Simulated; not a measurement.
# BaPt3Hg, r2SCAN: a self-consistent calculation at fixed positions

Program: an electronic-structure code (development build), plane waves with its own PAW datasets. The cell is a crystal's, with a point defect. It was generated, and needn't be a real material.

## Input

Lengths are in Å, energies in eV and positions fractional. Keys for the starting density, mixing and convergence are left out.

```yaml
crystal:
  lattice:
    - [-0.081061, 4.674303, 0.086749]
    - [4.686628, -0.081061, -0.08302]
    - [2.395073, 2.200187, -5.227164]
  atoms:
    - { symbol: Ba, position: [0.030913, 0.024465, 0.989931] }
    - { symbol: Pt, position: [0.356255, 0.340226, 0.314518] }
    - { symbol: Hg, position: [0.579591, 0.587285, 0.797926] }
    - { symbol: Pt, position: [0.261332, 0.751246, 0.492875] }
    - { symbol: Pt, position: [0.771054, 0.272956, 0.501773] }
kpoints:
  mp_grid: { grid: [4, 4, 4], shift: [0.0, 0.5, 0.5] }
magnetization:
  spin_polarized: false
scf:
  occupations: { method: fermi_dirac }
  lower_state_search: "off"
hamiltonian:
  pseudopotentials: { kind: paw }
  xc: r2scan
basis:
  ecutwfc: 500
```

## Result

- Free energy: -57404.1077 eV per cell, -11480.8215 eV per atom (its zero depends on the PAW datasets)
- Energy extrapolated to zero smearing: -57404.0522 eV per cell
- Valence electrons: 84
- k-points at the start of the run: 32
- Spin: not polarised

Electrons near each atom are the smooth valence density's integral over a sphere (radii in Å: Ba 1.40, Pt 1.40, Hg 1.40). The spheres may overlap, only waves up to 11 Å⁻¹ are summed, and the values aren't ionic charges.

| Atom | Electrons |
|---|---|
| Ba 1 | 7.36 |
| Pt 2 | 17.19 |
| Hg 3 | 18.75 |
| Pt 4 | 17.05 |
| Pt 5 | 17.02 |

Long-wave Fourier components of the smooth valence density, as its integral over the cell times exp(-iG·r), in electrons:

| h k l | d, Å | Re | Im |
|---|---|---|---|
| 0 0 1 | 5.224 | -24.6 | 2.14 |
| 0 1 1 | 4.329 | -11.4 | 0.48 |
| 1 0 0 | 4.322 | -16.1 | -4.59 |
| 0 1 0 | 4.219 | -17.1 | -4.24 |
| 1 0 1 | 4.207 | -13.9 | 0.70 |
| 1 -1 0 | 3.364 | 5.67 | -0.09 |
| 1 1 1 | 3.252 | 5.46 | 4.77 |
| 1 -1 -1 | 2.896 | 25.2 | -2.59 |
| 0 1 2 | 2.842 | 15.4 | -8.86 |
| 1 0 -1 | 2.841 | 15.1 | 8.22 |
| 1 -1 1 | 2.765 | 21.0 | 2.36 |
| 1 1 0 | 2.763 | 24.9 | -5.12 |
| 1 1 2 | 2.759 | 18.8 | -0.81 |
| 0 1 -1 | 2.749 | 16.1 | 8.88 |

This state isn't known to be the ground state.
